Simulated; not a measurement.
# Ga4Se8Sr2, a composed functional: a self-consistent calculation at fixed positions

Program: an electronic-structure code (development build), plane waves with its own PAW datasets. The cell is a known structure type with other elements put in, at an estimated volume, with no exact symmetry. It was generated, and needn't be a real material.

## Input

Lengths are in Å, energies in eV and positions fractional. Keys for the starting density, mixing and convergence are left out.

```yaml
crystal:
  lattice:
    - [3.08054694, 5.36032071, -0.08354642]
    - [3.06189843, -5.34950505, 0.062213]
    - [0.0368242, 0.14592135, -10.95534009]
  atoms:
    - { symbol: Ga, position: [0.245163, 0.746042, 0.996259] }
    - { symbol: Ga, position: [0.737037, 0.21997, 0.98921] }
    - { symbol: Ga, position: [0.758226, 0.247234, 0.507804] }
    - { symbol: Ga, position: [0.227408, 0.753552, 0.4983] }
    - { symbol: Se, position: [0.509802, 0.013489, 0.678728] }
    - { symbol: Se, position: [0.984382, 0.485815, 0.825883] }
    - { symbol: Se, position: [0.501318, 0.005141, 0.321881] }
    - { symbol: Se, position: [0.036694, 0.527357, 0.1813] }
    - { symbol: Se, position: [0.66081, 0.818237, 0.000897] }
    - { symbol: Se, position: [0.350884, 0.186081, 0.994372] }
    - { symbol: Se, position: [0.829279, 0.664893, 0.505121] }
    - { symbol: Se, position: [0.188278, 0.340947, 0.499722] }
    - { symbol: Sr, position: [0.500922, 0.492547, 0.742301] }
    - { symbol: Sr, position: [0.503895, 0.486385, 0.252009] }
kpoints:
  mp_grid: { grid: [4, 4, 2], shift: [0.0, 0.0, 0.5] }
magnetization:
  spin_polarized: false
scf:
  occupations: { method: fermi_dirac }
  lower_state_search: "off"
hamiltonian:
  pseudopotentials: { kind: paw }
  xc:
    exchange: { pbe: { weight: 1.0, kappa: 0.732, mu: 0.1041 } }
    correlation: lda
basis:
  ecutwfc: 420
```

## Result

- Free energy: -65651.1904 eV per cell, -4689.3707 eV per atom (its zero depends on the PAW datasets)
- Energy extrapolated to zero smearing: -65651.1904 eV per cell
- Valence electrons: 200
- k-points at the start of the run: 16
- Spin: not polarised

Electrons near each atom are the smooth valence density's integral over a sphere (radii in Å: Ga 1.40, Se 1.40, Sr 1.40). The spheres may overlap, only waves up to 11 Å⁻¹ are summed, and the values aren't ionic charges.

| Atom | Electrons |
|---|---|
| Ga 1 | 12.20 |
| Ga 2 | 12.29 |
| Ga 3 | 12.19 |
| Ga 4 | 12.23 |
| Se 5 | 15.09 |
| Se 6 | 15.11 |
| Se 7 | 15.04 |
| Se 8 | 15.03 |
| Se 9 | 15.18 |
| Se 10 | 15.18 |
| Se 11 | 15.22 |
| Se 12 | 15.12 |
| Sr 13 | 8.05 |
| Sr 14 | 8.02 |

Long-wave Fourier components of the smooth valence density, as the integral over the cell of the density times exp(-iG·r), in electrons:

| h k l | d, Å | Re | Im |
|---|---|---|---|
| 0 0 1 | 10.952 | -0.44 | 2.23 |
| 0 0 2 | 5.476 | 51.7 | 1.46 |
| 1 -1 0 | 5.353 | -56.2 | -1.98 |
| 1 0 0 | 5.336 | -17.2 | -0.67 |
| 0 1 0 | 5.320 | -15.6 | -1.18 |
| 1 -1 1 | 4.862 | 0.19 | 2.22 |
| 1 0 1 | 4.833 | -11.2 | -0.13 |
| 0 1 -1 | 4.800 | -1.44 | 0.75 |
| 0 1 1 | 4.771 | 8.16 | 1.15 |
| 1 0 -1 | 4.761 | 0.08 | 0.09 |
| 1 -1 -1 | 4.759 | -2.17 | 3.61 |
| 1 -1 2 | 3.881 | 6.55 | -2.02 |
| 1 0 2 | 3.859 | 9.49 | 0.57 |
| 0 1 -2 | 3.830 | 7.04 | 0.72 |

This state isn't known to be the ground state.
